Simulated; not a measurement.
# SrInHSi, a composed functional: a self-consistent calculation at fixed positions

Program: an electronic-structure code (development build), plane waves with its own PAW datasets. The cell is a known structure type with other elements put in, at an estimated volume, with no exact symmetry. It was generated, and needn't be a real material.

## Input

Lengths are in Å, energies in eV and positions fractional. Keys for the starting density, mixing and convergence are left out.

```yaml
crystal:
  lattice:
    - [2.07783695, 3.73077184, -0.01389908]
    - [-2.24505841, 3.82731646, -0.04567212]
    - [0.03795063, -0.04108148, 5.20869971]
  atoms:
    - { symbol: Sr, position: [0.995357, 0.00902, 0.984896] }
    - { symbol: In, position: [0.668753, 0.674582, 0.537278] }
    - { symbol: H, position: [0.677526, 0.674722, 0.902272] }
    - { symbol: Si, position: [0.329315, 0.334707, 0.449101] }
kpoints:
  mp_grid: { grid: [5, 5, 4], shift: [0.0, 0.5, 0.0] }
magnetization:
  spin_polarized: false
scf:
  occupations: { method: fermi_dirac }
  lower_state_search: "off"
hamiltonian:
  pseudopotentials: { kind: paw }
  xc: { exchange: r2scan, correlation: pbe }
basis:
  ecutwfc: 500
```

## Result

- Free energy: -9823.0286 eV per cell, -2455.7572 eV per atom (its zero depends on the PAW datasets)
- Energy extrapolated to zero smearing: -9823.0286 eV per cell
- Valence electrons: 28
- k-points at the start of the run: 51
- Spin: not polarised

Electrons near each atom are the smooth valence density's integral over a sphere (radii in Å: Sr 1.40, In 1.40, H 0.66, Si 1.40). The spheres may overlap, only waves up to 11 Å⁻¹ are summed, and the values aren't ionic charges.

| Atom | Electrons |
|---|---|
| Sr 1 | 7.99 |
| In 2 | 11.69 |
| H 3 | 0.68 |
| Si 4 | 3.38 |

Long-wave Fourier components of the smooth valence density, as its integral over the cell times exp(-iG·r), in electrons:

| h k l | d, Å | Re | Im |
|---|---|---|---|
| 0 0 1 | 5.208 | -4.86 | 2.79 |
| 0 1 0 | 3.823 | 0.30 | 6.79 |
| 1 1 0 | 3.776 | -0.72 | -6.67 |
| 1 0 0 | 3.680 | 0.06 | 7.02 |
| 0 1 -1 | 3.112 | 10.9 | -5.10 |
| 1 1 -1 | 3.079 | 6.88 | 5.28 |
| 0 1 1 | 3.053 | 6.05 | -5.78 |
| 1 1 1 | 3.035 | 11.1 | 4.04 |
| 1 0 1 | 3.012 | 6.17 | -5.27 |
| 1 0 -1 | 2.999 | 10.6 | -4.38 |
| 0 0 2 | 2.604 | 10.4 | -1.31 |
| 1 2 0 | 2.218 | 9.06 | -0.96 |
| 0 1 -2 | 2.173 | -1.24 | 2.86 |
| 1 -1 0 | 2.160 | 8.65 | 0.44 |

This state isn't known to be the ground state.
